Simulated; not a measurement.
# O6Ge2Cu2, PBE +U: a self-consistent calculation at fixed positions

Program: an electronic-structure code (development build), plane waves with its own PAW datasets. The cell matches entry 1528527 of the Crystallography Open Database, at 0.970 times its volume per atom.

## Input

Lengths are in Å, energies in eV and positions fractional. Keys for the starting density, mixing and convergence are left out.

```yaml
crystal:
  lattice:
    - [4.75157392, 0.0, 0.0]
    - [0.0, 8.41424548, 0.0]
    - [0.0, 0.0, 2.90043991]
  atoms:
    - { symbol: O, position: [0.807, 0.153, 0.5] }
    - { symbol: O, position: [0.193, 0.653, 0.5] }
    - { symbol: O, position: [0.302, 0.0, 0.0] }
    - { symbol: O, position: [0.698, 0.5, 0.0] }
    - { symbol: Ge, position: [0.08, 0.0, 0.5] }
    - { symbol: Ge, position: [0.92, 0.5, 0.5] }
    - { symbol: Cu, position: [0.5, 0.25, 0.0] }
    - { symbol: Cu, position: [0.5, 0.75, 0.0] }
    - { symbol: O, position: [0.807, 0.847, 0.5] }
    - { symbol: O, position: [0.193, 0.347, 0.5] }
  symmetry: { detect: false, time_reversal: true }
kpoints:
  mp_grid: { grid: [4, 2, 6], shift: [0.0, 0.0, 0.5] }
magnetization:
  spin_polarized: true
scf:
  occupations: { method: cold, width: 0.0824 }
  lower_state_search: "off"
hamiltonian:
  pseudopotentials: { kind: paw }
  xc: pbe
  hubbard:
    projectors: all-electron-ortho-atomic
    sites: [{ species: Cu, l: d, u_eff: 2.08 }]
basis:
  ecutwfc: 420
```

## Result

- Free energy: -25236.3917 eV per cell, -2523.6392 eV per atom (its zero depends on the PAW datasets)
- Energy extrapolated to zero smearing: -25236.3904 eV per cell
- Valence electrons: 102
- k-points at the start of the run: 24
- Spin: collinear
- Total spin moment of the cell: about -2.0 μB

Electrons near each atom are the smooth valence density's integral over a sphere (radii in Å: O 0.95, Ge 1.40, Cu 1.40). The spheres may overlap, only waves up to 11 Å⁻¹ are summed, and the values aren't ionic charges. The spin moments are the program's own, from other spheres that don't overlap.

| Atom | Electrons | Spin moment, μB |
|---|---|---|
| O 1 | 5.57 | -0.31 |
| O 2 | 5.57 | -0.31 |
| O 3 | 5.76 | 0.01 |
| O 4 | 5.76 | 0.01 |
| Ge 5 | 14.41 | 0.00 |
| Ge 6 | 14.41 | 0.00 |
| Cu 7 | 18.27 | -0.34 |
| Cu 8 | 18.27 | -0.34 |
| O 9 | 5.57 | -0.31 |
| O 10 | 5.57 | -0.31 |

Long-wave Fourier components of the smooth valence density, as its integral over the cell times exp(-iG·r), in electrons:

| h k l | d, Å | Re | Im |
|---|---|---|---|
| 1 0 0 | 4.752 | -9.22 | 0.00 |
| 0 2 0 | 4.207 | -7.43 | 0.00 |
| 1 1 0 | 4.137 | 0.00 | -8.99 |
| 1 -1 0 | 4.137 | 0.00 | -8.99 |
| 1 2 0 | 3.150 | 41.4 | 0.00 |
| 1 -2 0 | 3.150 | 41.4 | 0.00 |
| 0 0 1 | 2.900 | 1.50 | 0.00 |
| 1 0 1 | 2.476 | -49.2 | 0.00 |
| 1 0 -1 | 2.476 | -49.2 | 0.00 |
| 1 3 0 | 2.415 | 0.00 | -28.7 |
| 1 -3 0 | 2.415 | 0.00 | -28.7 |
| 0 2 1 | 2.388 | -30.0 | 0.00 |
| 0 2 -1 | 2.388 | -30.0 | 0.00 |
| 2 0 0 | 2.376 | 17.8 | 0.00 |

This state isn't known to be the ground state.
